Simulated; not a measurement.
# P, B3LYP: a self-consistent calculation at fixed positions

Program: an electronic-structure code (development build), plane waves with its own PAW datasets. The system is an isolated atom, molecule or cluster in a periodic box.

## Input

Lengths are in Å, energies in eV and positions fractional. Keys for the starting density, mixing and convergence are left out.

```yaml
crystal:
  lattice:
    - [10.917517, 0.0, 0.0]
    - [0.0, 10.917517, 0.0]
    - [0.0, 0.0, 10.917517]
  atoms:
    - { symbol: P, position: [0.5, 0.5, 0.5], spin: 3.0 }
kpoints:
  mp_grid: { grid: [1, 1, 1], shift: [0, 0, 0] }
magnetization:
  spin_polarized: true
scf:
  occupations: { method: gaussian, width: 0.0284 }
hamiltonian:
  pseudopotentials: { kind: paw }
  xc: b3lyp
basis:
  ecutwfc: 420
```

## Result

- Free energy: -756.9975 eV per cell, -756.9975 eV per atom (its zero depends on the PAW datasets)
- Valence electrons: 5
- k-points at the start of the run: 1
- Spin: collinear
- Total spin moment of the cell: about 3.0 μB

Electrons near each atom are the smooth valence density's integral over a sphere (radii in Å: P 1.39). The spheres may overlap, only waves up to 11 Å⁻¹ are summed, and the values aren't ionic charges. The spin moments are the program's own, from other spheres that don't overlap.

| Atom | Electrons | Spin moment, μB |
|---|---|---|
| P 1 | 3.73 | 3.00 |

Long-wave Fourier components of the smooth valence density, as its integral over the cell times exp(-iG·r), in electrons:

| h k l | d, Å | Re | Im |
|---|---|---|---|
| 0 0 1 | 10.918 | -4.59 | 0.00 |
| 0 1 0 | 10.918 | -4.59 | 0.00 |
| 1 0 0 | 10.918 | -4.59 | 0.00 |
| 0 1 1 | 7.720 | 4.22 | 0.00 |
| 0 1 -1 | 7.720 | 4.22 | 0.00 |
| 1 0 1 | 7.720 | 4.22 | 0.00 |
| 1 0 -1 | 7.720 | 4.22 | 0.00 |
| 1 1 0 | 7.720 | 4.22 | 0.00 |
| 1 -1 0 | 7.720 | 4.22 | 0.00 |
| 1 1 1 | 6.303 | -3.88 | 0.00 |
| 1 1 -1 | 6.303 | -3.88 | 0.00 |
| 1 -1 1 | 6.303 | -3.88 | 0.00 |
| 1 -1 -1 | 6.303 | -3.88 | 0.00 |
| 0 0 2 | 5.459 | 3.57 | 0.00 |

This state isn't known to be the ground state.
